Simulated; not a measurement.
# GeBa, PBEsol: a self-consistent calculation at fixed positions

Program: an electronic-structure code (development build), plane waves with its own PAW datasets. The cell is a known structure type with other elements put in, at an estimated volume. It was generated, and needn't be a real material.

## Input

Lengths are in Å, energies in eV and positions fractional. Keys for the starting density, mixing and convergence are left out.

```yaml
crystal:
  lattice:
    - [0.0, 3.14135, 3.14135]
    - [3.14135, 0.0, 3.14135]
    - [3.14135, 3.14135, 0.0]
  atoms:
    - { symbol: Ge, position: [0.0, 0.0, 0.0] }
    - { symbol: Ba, position: [0.5, 0.5, 0.5] }
kpoints:
  mp_grid: { grid: [5, 5, 5], shift: [0.0, 0.0, 0.0] }
magnetization:
  spin_polarized: false
scf:
  occupations: { method: methfessel_paxton, width: 0.1003 }
  lower_state_search: "off"
hamiltonian:
  pseudopotentials: { kind: paw }
  xc: pbesol
basis:
  ecutwfc: 420
```

## Result

- Free energy: -10115.8716 eV per cell, -5057.9358 eV per atom (its zero depends on the PAW datasets)
- Energy extrapolated to zero smearing: -10115.8705 eV per cell
- Valence electrons: 24
- k-points at the start of the run: 10
- Spin: not polarised

Electrons near each atom are the smooth valence density's integral over a sphere (radii in Å: Ge 1.40, Ba 1.40). The spheres may overlap, only waves up to 11 Å⁻¹ are summed, and the values aren't ionic charges.

| Atom | Electrons |
|---|---|
| Ge 1 | 12.85 |
| Ba 2 | 7.57 |

Long-wave Fourier components of the smooth valence density, as its integral over the cell times exp(-iG·r), in electrons:

| h k l | d, Å | Re | Im |
|---|---|---|---|
| 0 0 1 | 3.627 | 6.06 | 0.00 |
| 0 1 0 | 3.627 | 6.06 | 0.00 |
| 1 0 0 | 3.627 | 6.06 | 0.00 |
| 1 1 1 | 3.627 | 6.06 | 0.00 |
| 0 1 1 | 3.141 | 13.6 | 0.00 |
| 1 0 1 | 3.141 | 13.6 | 0.00 |
| 1 1 0 | 3.141 | 13.6 | 0.00 |
| 0 1 -1 | 2.221 | 9.41 | 0.00 |
| 1 0 -1 | 2.221 | 9.41 | 0.00 |
| 1 1 2 | 2.221 | 9.41 | 0.00 |
| 1 2 1 | 2.221 | 9.41 | 0.00 |
| 1 -1 0 | 2.221 | 9.41 | 0.00 |
| 2 1 1 | 2.221 | 9.41 | 0.00 |
| 0 1 2 | 1.894 | 6.25 | 0.00 |

This state isn't known to be the ground state.
